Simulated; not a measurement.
# Br7Cd6, PBE: a self-consistent calculation at fixed positions

Program: an electronic-structure code (development build), plane waves with its own PAW datasets. The cell is a known structure type with other elements put in, then strained and with its atoms displaced. It was generated, and needn't be a real material.

## Input

Lengths are in Å, energies in eV and positions fractional. Keys for the starting density, mixing and convergence are left out.

```yaml
crystal:
  lattice:
    - [-0.033761, 3.60811, 0.037043]
    - [9.891249, -1.897313, -0.032857]
    - [-3.595468, 1.739631, -9.463247]
  atoms:
    - { symbol: Br, position: [0.021032, 0.824079, 0.737489] }
    - { symbol: Br, position: [0.008179, 0.156312, 0.279446] }
    - { symbol: Br, position: [0.363518, 0.87051, 0.079787] }
    - { symbol: Br, position: [0.579235, 0.133736, 0.928447] }
    - { symbol: Cd, position: [0.754805, 0.685298, 0.168552] }
    - { symbol: Cd, position: [0.29953, 0.299634, 0.828387] }
    - { symbol: Cd, position: [0.137799, 0.716547, 0.414845] }
    - { symbol: Cd, position: [0.862788, 0.327419, 0.562376] }
    - { symbol: Cd, position: [0.307865, 0.032393, 0.394142] }
    - { symbol: Cd, position: [0.617728, 0.009955, 0.65098] }
    - { symbol: Br, position: [0.453255, 0.517154, 0.521777] }
    - { symbol: Br, position: [0.305797, 0.499373, 0.166639] }
    - { symbol: Br, position: [0.797835, 0.486932, 0.810318] }
kpoints:
  mp_grid: { grid: [5, 2, 2], shift: [0.5, 0.0, 0.5] }
magnetization:
  spin_polarized: false
scf:
  occupations: { method: fermi_dirac, width: 0.1377 }
  lower_state_search: "off"
hamiltonian:
  pseudopotentials: { kind: paw }
  xc: pbe
basis:
  ecutwfc: 420
```

## Result

- Free energy: -69011.9766 eV per cell, -5308.6136 eV per atom (its zero depends on the PAW datasets)
- Energy extrapolated to zero smearing: -69011.9026 eV per cell
- Valence electrons: 169
- k-points at the start of the run: 10
- Spin: not polarised

Electrons near each atom are the smooth valence density's integral over a sphere (radii in Å: Br 1.40, Cd 1.40). The spheres may overlap, only waves up to 11 Å⁻¹ are summed, and the values aren't ionic charges.

| Atom | Electrons |
|---|---|
| Br 1 | 6.03 |
| Br 2 | 6.13 |
| Br 3 | 6.02 |
| Br 4 | 6.07 |
| Cd 5 | 18.86 |
| Cd 6 | 18.75 |
| Cd 7 | 18.63 |
| Cd 8 | 18.74 |
| Cd 9 | 18.67 |
| Cd 10 | 18.61 |
| Br 11 | 6.11 |
| Br 12 | 6.33 |
| Br 13 | 6.26 |

Long-wave Fourier components of the smooth valence density, as its integral over the cell times exp(-iG·r), in electrons:

| h k l | d, Å | Re | Im |
|---|---|---|---|
| 0 0 1 | 9.485 | -32.8 | 2.57 |
| 0 1 0 | 9.241 | 7.49 | -3.34 |
| 0 1 -1 | 8.222 | -51.6 | 0.78 |
| 0 1 1 | 5.693 | 24.3 | 4.42 |
| 0 1 -2 | 4.994 | -14.6 | -9.08 |
| 0 2 -1 | 4.886 | 22.2 | -5.93 |
| 0 0 2 | 4.743 | -4.47 | 1.41 |
| 0 2 0 | 4.621 | -9.00 | -4.69 |
| 0 2 -2 | 4.111 | -9.33 | 15.6 |
| 0 1 2 | 3.721 | 8.50 | 3.40 |
| 0 2 1 | 3.676 | -42.1 | 5.22 |
| 1 -1 1 | 3.526 | 22.4 | -4.43 |
| 1 0 0 | 3.520 | -3.15 | -5.95 |
| 1 -1 0 | 3.466 | -13.4 | -15.7 |

This state isn't known to be the ground state.
